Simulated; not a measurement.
# Ge8O16, PBE +U: a self-consistent calculation at fixed positions

Program: an electronic-structure code (development build), plane waves with its own PAW datasets. The cell is a crystal's, with a point defect. It was generated, and needn't be a real material.

## Input

Lengths are in Å, energies in eV and positions fractional. Keys for the starting density, mixing and convergence are left out.

```yaml
crystal:
  lattice:
    - [4.37303572, 4.37303572, 0.0]
    - [-4.37303572, 4.37303572, 0.0]
    - [0.0, 0.0, 5.77240715]
  atoms:
    - { symbol: Ge, position: [0.0, 0.007358398, 0.009385712] }
    - { symbol: Ge, position: [0.0, 0.007358398, 0.490614288] }
    - { symbol: Ge, position: [0.5, 0.5, 0.0] }
    - { symbol: Ge, position: [0.5, 0.5, 0.5] }
    - { symbol: Ge, position: [0.5, 0.0, 0.25] }
    - { symbol: Ge, position: [0.5, 0.0, 0.75] }
    - { symbol: Ge, position: [0.0, 0.5, 0.25] }
    - { symbol: Ge, position: [0.0, 0.488559222, 0.75] }
    - { symbol: O, position: [0.304, 0.0, 0.0] }
    - { symbol: O, position: [0.304, 0.0, 0.5] }
    - { symbol: O, position: [0.804, 0.5, 0.0] }
    - { symbol: O, position: [0.804, 0.5, 0.5] }
    - { symbol: O, position: [0.696, 0.0, 0.0] }
    - { symbol: O, position: [0.696, 0.0, 0.5] }
    - { symbol: O, position: [0.196, 0.5, 0.0] }
    - { symbol: O, position: [0.196, 0.5, 0.5] }
    - { symbol: O, position: [0.5, 0.696, 0.25] }
    - { symbol: O, position: [0.5, 0.696, 0.75] }
    - { symbol: O, position: [0.0, 0.196, 0.25] }
    - { symbol: O, position: [0.0, 0.196, 0.75] }
    - { symbol: O, position: [0.5, 0.304, 0.25] }
    - { symbol: O, position: [0.5, 0.304, 0.75] }
    - { symbol: O, position: [0.0, 0.804, 0.25] }
    - { symbol: O, position: [0.0, 0.804, 0.75], spin: 1.0 }
kpoints:
  mp_grid: { grid: [3, 3, 3], shift: [0.5, 0.5, 0.0] }
magnetization:
  spin_polarized: true
scf:
  occupations: { method: fermi_dirac, width: 0.0886 }
hamiltonian:
  pseudopotentials: { kind: paw }
  xc: pbe
  hubbard:
    projectors: all-electron-ortho-atomic
    sites: [{ species: O, l: p, u_eff: 8.34 }]
basis:
  ecutwfc: 420
total_charge: 1
```

## Result

- Free energy: -43397.0216 eV per cell, -1808.2092 eV per atom (its zero depends on the PAW datasets)
- Energy extrapolated to zero smearing: -43397.0216 eV per cell
- Valence electrons: 207
- k-points at the start of the run: 8
- Spin: collinear

Electrons near each atom are the smooth valence density's integral over a sphere (radii in Å: Ge 1.40, O 0.95). The spheres may overlap, only waves up to 11 Å⁻¹ are summed, and the values aren't ionic charges. The spin moments are the program's own, from other spheres that don't overlap.

| Atom | Electrons | Spin moment, μB |
|---|---|---|
| Ge 1 | 14.41 | 0.00 |
| Ge 2 | 14.41 | 0.00 |
| Ge 3 | 14.37 | 0.00 |
| Ge 4 | 14.37 | 0.00 |
| Ge 5 | 14.37 | 0.00 |
| Ge 6 | 14.36 | 0.00 |
| Ge 7 | 14.38 | 0.00 |
| Ge 8 | 14.41 | 0.00 |
| O 9 | 5.92 | 0.01 |
| O 10 | 5.92 | 0.01 |
| O 11 | 5.92 | 0.00 |
| O 12 | 5.92 | 0.00 |
| O 13 | 5.92 | 0.01 |
| O 14 | 5.92 | 0.01 |
| O 15 | 5.92 | 0.00 |
| O 16 | 5.92 | 0.00 |
| O 17 | 5.92 | 0.00 |
| O 18 | 5.92 | 0.00 |
| O 19 | 5.98 | 0.00 |
| O 20 | 5.94 | 0.00 |
| O 21 | 5.92 | 0.00 |
| O 22 | 5.92 | 0.00 |
| O 23 | 5.92 | 0.00 |
| O 24 | 5.58 | 0.81 |

Long-wave Fourier components of the smooth valence density, as its integral over the cell times exp(-iG·r), in electrons:

| h k l | d, Å | Re | Im |
|---|---|---|---|
| 0 1 0 | 6.184 | -0.13 | -2.22 |
| 1 0 0 | 6.184 | -0.31 | 0.00 |
| 0 0 1 | 5.772 | 0.00 | -1.69 |
| 1 1 0 | 4.373 | -0.09 | -2.06 |
| 1 -1 0 | 4.373 | -0.09 | 2.06 |
| 0 1 1 | 4.220 | 1.07 | -1.38 |
| 0 1 -1 | 4.220 | -1.07 | 1.38 |
| 1 0 1 | 4.220 | 0.00 | -1.59 |
| 1 0 -1 | 4.220 | 0.00 | 1.59 |
| 1 1 1 | 3.486 | 0.95 | -1.28 |
| 1 1 -1 | 3.486 | -0.95 | 1.28 |
| 1 -1 1 | 3.486 | -0.95 | -1.28 |
| 1 -1 -1 | 3.486 | 0.95 | 1.28 |
| 0 2 0 | 3.092 | 84.3 | -0.63 |

This state isn't known to be the ground state.
